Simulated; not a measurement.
# Sr2F2I2, r2SCAN: a self-consistent calculation at fixed positions

Program: an electronic-structure code (development build), plane waves with its own PAW datasets. The cell is a known structure type with other elements put in, at an estimated volume. It was generated, and needn't be a real material.

## Input

Lengths are in Å, energies in eV and positions fractional. Keys for the starting density, mixing and convergence are left out.

```yaml
crystal:
  lattice:
    - [4.018461, 0.0, 0.0]
    - [0.0, 4.018461, 0.0]
    - [0.0, 0.0, 9.244574]
  atoms:
    - { symbol: Sr, position: [0.0, 0.5, 0.12] }
    - { symbol: Sr, position: [0.5, 0.0, 0.88] }
    - { symbol: F, position: [0.0, 0.0, 0.0] }
    - { symbol: F, position: [0.5, 0.5, 0.0] }
    - { symbol: I, position: [0.0, 0.5, 0.675] }
    - { symbol: I, position: [0.5, 0.0, 0.325] }
kpoints:
  mp_grid: { grid: [5, 5, 2], shift: [0.0, 0.0, 0.5] }
magnetization:
  spin_polarized: false
scf:
  occupations: { method: gaussian, width: 0.2292 }
  lower_state_search: "off"
hamiltonian:
  pseudopotentials: { kind: paw }
  xc: r2scan
basis:
  ecutwfc: 500
```

## Result

- Free energy: -23797.7032 eV per cell, -3966.2839 eV per atom (its zero depends on the PAW datasets)
- Energy extrapolated to zero smearing: -23797.7032 eV per cell
- Valence electrons: 68
- k-points at the start of the run: 6
- Spin: not polarised

Electrons near each atom are the smooth valence density's integral over a sphere (radii in Å: Sr 1.40, F 0.96, I 1.40). The spheres may overlap, only waves up to 11 Å⁻¹ are summed, and the values aren't ionic charges.

| Atom | Electrons |
|---|---|
| Sr 1 | 8.19 |
| Sr 2 | 8.19 |
| F 3 | 6.83 |
| F 4 | 6.83 |
| I 5 | 15.16 |
| I 6 | 15.16 |

Long-wave Fourier components of the smooth valence density, as its integral over the cell times exp(-iG·r), in electrons:

| h k l | d, Å | Re | Im |
|---|---|---|---|
| 0 0 1 | 9.245 | 12.1 | 0.00 |
| 0 0 2 | 4.622 | -2.28 | 0.00 |
| 0 1 1 | 3.685 | 0.00 | -13.4 |
| 0 1 -1 | 3.685 | 0.00 | 13.4 |
| 1 0 1 | 3.685 | 0.00 | 13.4 |
| 1 0 -1 | 3.685 | 0.00 | -13.4 |
| 0 0 3 | 3.082 | 25.4 | 0.00 |
| 0 1 2 | 3.033 | 0.00 | 25.9 |
| 0 1 -2 | 3.033 | 0.00 | -25.9 |
| 1 0 2 | 3.033 | 0.00 | -25.9 |
| 1 0 -2 | 3.033 | 0.00 | 25.9 |
| 1 1 0 | 2.841 | -17.2 | 0.00 |
| 1 -1 0 | 2.841 | -17.2 | 0.00 |
| 1 1 1 | 2.716 | 12.8 | 0.00 |

This state isn't known to be the ground state.
